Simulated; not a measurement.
# Sr2Ni3O4, PBE: a self-consistent calculation at fixed positions

Program: an electronic-structure code (development build), plane waves with its own PAW datasets. The cell is a crystal's, with a point defect. It was generated, and needn't be a real material.

## Input

Lengths are in Å, energies in eV and positions fractional. Keys for the starting density, mixing and convergence are left out.

```yaml
crystal:
  lattice:
    - [3.776148, -0.017853, 0.049843]
    - [1.928861, -8.684237, 0.003674]
    - [-0.054492, -0.010168, -4.142549]
  atoms:
    - { symbol: Sr, position: [0.311885, 0.343973, 0.751052] }
    - { symbol: Sr, position: [0.668685, 0.656375, 0.25875] }
    - { symbol: Ni, position: [0.083083, 0.86651, 0.76335], spin: 2.0 }
    - { symbol: Ni, position: [0.95663, 0.126057, 0.246717], spin: -2.0 }
    - { symbol: O, position: [0.928068, 0.106722, 0.753047] }
    - { symbol: O, position: [0.070271, 0.888769, 0.237454] }
    - { symbol: O, position: [0.196489, 0.629696, 0.750379] }
    - { symbol: O, position: [0.823553, 0.35874, 0.245637] }
    - { symbol: Ni, position: [0.510645, 0.980411, 0.422709], spin: -2.0 }
kpoints:
  mp_grid: { grid: [5, 2, 4], shift: [0.5, 0.0, 0.5] }
magnetization:
  spin_polarized: true
scf:
  occupations: { method: methfessel_paxton, width: 0.1791 }
hamiltonian:
  pseudopotentials: { kind: paw }
  xc: pbe
basis:
  ecutwfc: 420
```

## Result

- Free energy: -26879.0469 eV per cell, -2986.5608 eV per atom (its zero depends on the PAW datasets)
- Energy extrapolated to zero smearing: -26879.0479 eV per cell
- Valence electrons: 98
- k-points at the start of the run: 20
- Spin: collinear
- Total spin moment of the cell: about -3.1 μB

Electrons near each atom are the smooth valence density's integral over a sphere (radii in Å: Sr 1.40, Ni 1.38, O 0.95). The spheres may overlap, only waves up to 11 Å⁻¹ are summed, and the values aren't ionic charges. The spin moments are the program's own, from other spheres that don't overlap.

| Atom | Electrons | Spin moment, μB |
|---|---|---|
| Sr 1 | 8.01 | 0.00 |
| Sr 2 | 8.03 | 0.00 |
| Ni 3 | 17.68 | -0.94 |
| Ni 4 | 17.76 | -0.92 |
| O 5 | 5.55 | -0.11 |
| O 6 | 5.61 | -0.16 |
| O 7 | 5.57 | -0.04 |
| O 8 | 5.56 | -0.05 |
| Ni 9 | 17.48 | -0.91 |

Long-wave Fourier components of the smooth valence density, as its integral over the cell times exp(-iG·r), in electrons:

| h k l | d, Å | Re | Im |
|---|---|---|---|
| 0 1 0 | 8.675 | 32.3 | 2.51 |
| 0 2 0 | 4.338 | 8.87 | 3.62 |
| 0 0 1 | 4.141 | -11.6 | -7.06 |
| 0 1 1 | 3.745 | -23.9 | -8.69 |
| 0 1 -1 | 3.730 | 0.85 | 6.42 |
| 1 1 0 | 3.696 | 20.1 | -3.86 |
| 1 0 0 | 3.682 | 19.9 | -2.91 |
| 1 2 0 | 3.175 | 1.70 | -2.55 |
| 1 -1 0 | 3.147 | 0.64 | 2.66 |
| 0 2 1 | 3.003 | -27.9 | -7.94 |
| 0 2 -1 | 2.988 | 4.74 | 5.02 |
| 0 3 0 | 2.892 | 4.02 | 3.92 |
| 1 1 -1 | 2.792 | 37.4 | -5.91 |
| 1 0 -1 | 2.789 | -9.00 | -6.27 |

This state isn't known to be the ground state.
